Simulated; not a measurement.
# Co3TbGa2, PBE: a self-consistent calculation at fixed positions

Program: an electronic-structure code (development build), plane waves with its own PAW datasets. The cell is strained, with displaced atoms. It was generated, and needn't be a real material.

## Input

Lengths are in Å, energies in eV and positions fractional. Keys for the starting density, mixing and convergence are left out.

```yaml
crystal:
  lattice:
    - [4.372532, 7.579519, 0.009705]
    - [-4.362084, 7.573487, 0.007391]
    - [0.001067, 0.00455, 3.991529]
  atoms:
    - { symbol: Co, position: [0.509433, 0.482008, 0.522693] }
    - { symbol: Co, position: [0.492337, 0.984768, 0.528312] }
    - { symbol: Co, position: [0.989651, 0.503725, 0.491405] }
    - { symbol: Tb, position: [0.001418, 0.999776, 0.010636] }
    - { symbol: Ga, position: [0.303413, 0.351548, 0.040936] }
    - { symbol: Ga, position: [0.658361, 0.656292, 0.969788] }
kpoints:
  mp_grid: { grid: [3, 3, 5], shift: [0.0, 0.5, 0.0] }
magnetization:
  spin_polarized: false
scf:
  occupations: { method: fermi_dirac }
  lower_state_search: "off"
hamiltonian:
  pseudopotentials: { kind: paw }
  xc: pbe
basis:
  ecutwfc: 420
```

## Result

- Free energy: -32869.5250 eV per cell, -5478.2542 eV per atom (its zero depends on the PAW datasets)
- Energy extrapolated to zero smearing: -32868.6115 eV per cell
- Valence electrons: 96
- k-points at the start of the run: 23
- Spin: not polarised

Electrons near each atom are the smooth valence density's integral over a sphere (radii in Å: Co 1.39, Tb 1.40, Ga 1.40). The spheres may overlap, only waves up to 11 Å⁻¹ are summed, and the values aren't ionic charges.

| Atom | Electrons |
|---|---|
| Co 1 | 15.80 |
| Co 2 | 15.77 |
| Co 3 | 15.82 |
| Tb 4 | 16.70 |
| Ga 5 | 11.48 |
| Ga 6 | 11.50 |

Long-wave Fourier components of the smooth valence density, as its integral over the cell times exp(-iG·r), in electrons:

| h k l | d, Å | Re | Im |
|---|---|---|---|
| 1 1 0 | 7.577 | -10.5 | -3.37 |
| 1 0 0 | 7.572 | -9.66 | -0.20 |
| 0 1 0 | 7.563 | -13.0 | 0.47 |
| 2 1 0 | 4.375 | 20.4 | 5.63 |
| 1 2 0 | 4.370 | 21.6 | -4.22 |
| 1 -1 0 | 4.367 | 20.5 | -0.18 |
| 0 0 1 | 3.991 | -8.29 | 2.17 |
| 2 2 0 | 3.788 | 43.8 | 4.31 |
| 2 0 0 | 3.786 | 42.9 | -1.71 |
| 0 2 0 | 3.781 | 47.7 | 5.49 |
| 1 1 1 | 3.535 | 21.0 | 0.76 |
| 1 0 1 | 3.533 | 13.8 | -8.11 |
| 0 1 1 | 3.531 | 11.9 | 1.13 |
| 0 1 -1 | 3.529 | 19.0 | -0.49 |

This state isn't known to be the ground state.
